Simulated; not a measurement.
# Ge2Rh2, PBE +U with spin-orbit coupling: a self-consistent calculation at fixed positions

Program: an electronic-structure code (development build), plane waves with its own PAW datasets. The cell is a crystal's, with a point defect. It was generated, and needn't be a real material.

## Input

Lengths are in Å, energies in eV and positions fractional. Keys for the starting density, mixing and convergence are left out.

```yaml
crystal:
  lattice:
    - [-0.117485, 4.183993, -0.144846]
    - [4.3179, -0.117485, -0.041339]
    - [2.149277, 2.205186, -5.20239]
  atoms:
    - { symbol: Ge, position: [0.339777, 0.392729, 0.268163] }
    - { symbol: Ge, position: [0.662729, 0.640267, 0.725022] }
    - { symbol: Rh, position: [0.725261, 0.247253, 0.494414], spin: 1, spin_axis: [0.35552, 0.36477, -0.86055] }
    - { symbol: Rh, position: [0.235861, 0.71224, 0.50099], spin: 1, spin_axis: [0.35552, 0.36477, -0.86055] }
kpoints:
  mp_grid: { grid: [5, 5, 4], shift: [0.5, 0.0, 0.0] }
magnetization:
  noncollinear: true
  spin_orbit: true
scf:
  occupations: { method: fermi_dirac, width: 0.0284 }
hamiltonian:
  pseudopotentials: { kind: paw_fr }
  xc: pbe
  hubbard:
    sites: [{ species: Rh, l: d, u_eff: 2.84 }]
    projectors: all-electron-ortho-atomic
basis:
  ecutwfc: 420
```

## Result

- Free energy: -21396.0209 eV per cell, -5349.0052 eV per atom (its zero depends on the PAW datasets)
- Energy extrapolated to zero smearing: -21396.0198 eV per cell
- Valence electrons: 62
- k-points at the start of the run: 100
- Spin: spinor wavefunctions, with every site's spin moment under 0.01 μB

Electrons near each atom are the smooth valence density's integral over a sphere (radii in Å: Ge 1.40, Rh 1.40). The spheres may overlap, only waves up to 11 Å⁻¹ are summed, and the values aren't ionic charges.

| Atom | Electrons |
|---|---|
| Ge 1 | 13.25 |
| Ge 2 | 13.24 |
| Rh 3 | 16.43 |
| Rh 4 | 16.54 |

Eigenvalues of the Hubbard occupation matrices (spin and orbital together):

- Rh 3 4d: 0.79 0.79 0.83 0.83 0.86 0.86 0.87 0.87 0.92 0.92
- Rh 4 4d: 0.80 0.80 0.83 0.83 0.85 0.85 0.88 0.88 0.92 0.92

Long-wave Fourier components of the smooth valence density, as its integral over the cell times exp(-iG·r), in electrons:

| h k l | d, Å | Re | Im |
|---|---|---|---|
| 0 0 1 | 5.099 | -32.0 | -0.49 |
| 0 1 1 | 4.003 | -10.8 | 1.40 |
| 1 0 1 | 3.958 | -15.5 | -0.04 |
| 0 1 0 | 3.941 | -18.3 | 1.24 |
| 1 0 0 | 3.771 | -12.1 | -0.01 |
| 1 -1 0 | 3.086 | -2.88 | 1.95 |
| 1 1 1 | 2.917 | -1.39 | -7.23 |
| 1 0 2 | 2.729 | 12.0 | 0.24 |
| 0 1 2 | 2.699 | 14.5 | -1.16 |
| 1 -1 1 | 2.683 | 20.9 | 0.38 |
| 0 1 -1 | 2.642 | 16.6 | -1.49 |
| 1 1 2 | 2.604 | 17.2 | 5.27 |
| 1 -1 -1 | 2.600 | 12.3 | -0.85 |
| 1 0 -1 | 2.551 | 16.1 | -0.43 |

This state isn't known to be the ground state.
